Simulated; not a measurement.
# GaF2, RPBE: a self-consistent calculation at fixed positions

Program: an electronic-structure code (development build), plane waves with its own PAW datasets. The system is an isolated atom, molecule or cluster in a periodic box.

## Input

Lengths are in Å, energies in eV and positions fractional. Keys for the starting density, mixing and convergence are left out.

```yaml
crystal:
  lattice:
    - [12.308457, 0.0, 0.0]
    - [0.0, 10.421242, 0.0]
    - [0.0, 0.0, 10.639467]
  atoms:
    - { symbol: Ga, position: [0.50103579, 0.499423966, 0.497332675] }
    - { symbol: F, position: [0.377396011, 0.445739823, 0.436597311] }
    - { symbol: F, position: [0.622603989, 0.554260177, 0.563402689] }
kpoints:
  mp_grid: { grid: [1, 1, 1], shift: [0.0, 0.0, 0.0] }
magnetization:
  spin_polarized: true
scf:
  occupations: { method: fermi_dirac }
hamiltonian:
  pseudopotentials: { kind: paw }
  xc: rpbe
basis:
  ecutwfc: 420
```

## Result

- Free energy: -5408.2621 eV per cell, -1802.7540 eV per atom (its zero depends on the PAW datasets)
- Energy extrapolated to zero smearing: -5408.2530 eV per cell
- Valence electrons: 27
- k-points at the start of the run: 1
- Spin: collinear
- Total spin moment of the cell: about 1.0 μB

Electrons near each atom are the smooth valence density's integral over a sphere (radii in Å: Ga 1.40, F 0.96). The spheres may overlap, only waves up to 11 Å⁻¹ are summed, and the values aren't ionic charges. The spin moments are the program's own, from other spheres that don't overlap.

| Atom | Electrons | Spin moment, μB |
|---|---|---|
| Ga 1 | 12.73 | 0.09 |
| F 2 | 6.69 | 0.15 |
| F 3 | 6.68 | 0.15 |

Long-wave Fourier components of the smooth valence density, as its integral over the cell times exp(-iG·r), in electrons:

| h k l | d, Å | Re | Im |
|---|---|---|---|
| 1 0 0 | 12.309 | -22.3 | 0.08 |
| 0 0 1 | 10.639 | -25.1 | -0.21 |
| 0 1 0 | 10.421 | -25.4 | -0.04 |
| 1 0 1 | 8.049 | 17.1 | 0.12 |
| 1 0 -1 | 8.049 | 24.7 | -0.28 |
| 1 1 0 | 7.953 | 17.8 | -0.04 |
| 1 -1 0 | 7.953 | 24.4 | -0.12 |
| 0 1 1 | 7.445 | 21.8 | 0.24 |
| 0 1 -1 | 7.445 | 25.5 | -0.16 |
| 1 1 1 | 6.370 | -12.1 | -0.16 |
| 1 1 -1 | 6.370 | -21.7 | 0.23 |
| 1 -1 1 | 6.370 | -20.6 | -0.08 |
| 1 -1 -1 | 6.370 | -25.0 | 0.32 |
| 2 0 0 | 6.154 | 11.6 | -0.16 |

This state isn't known to be the ground state.
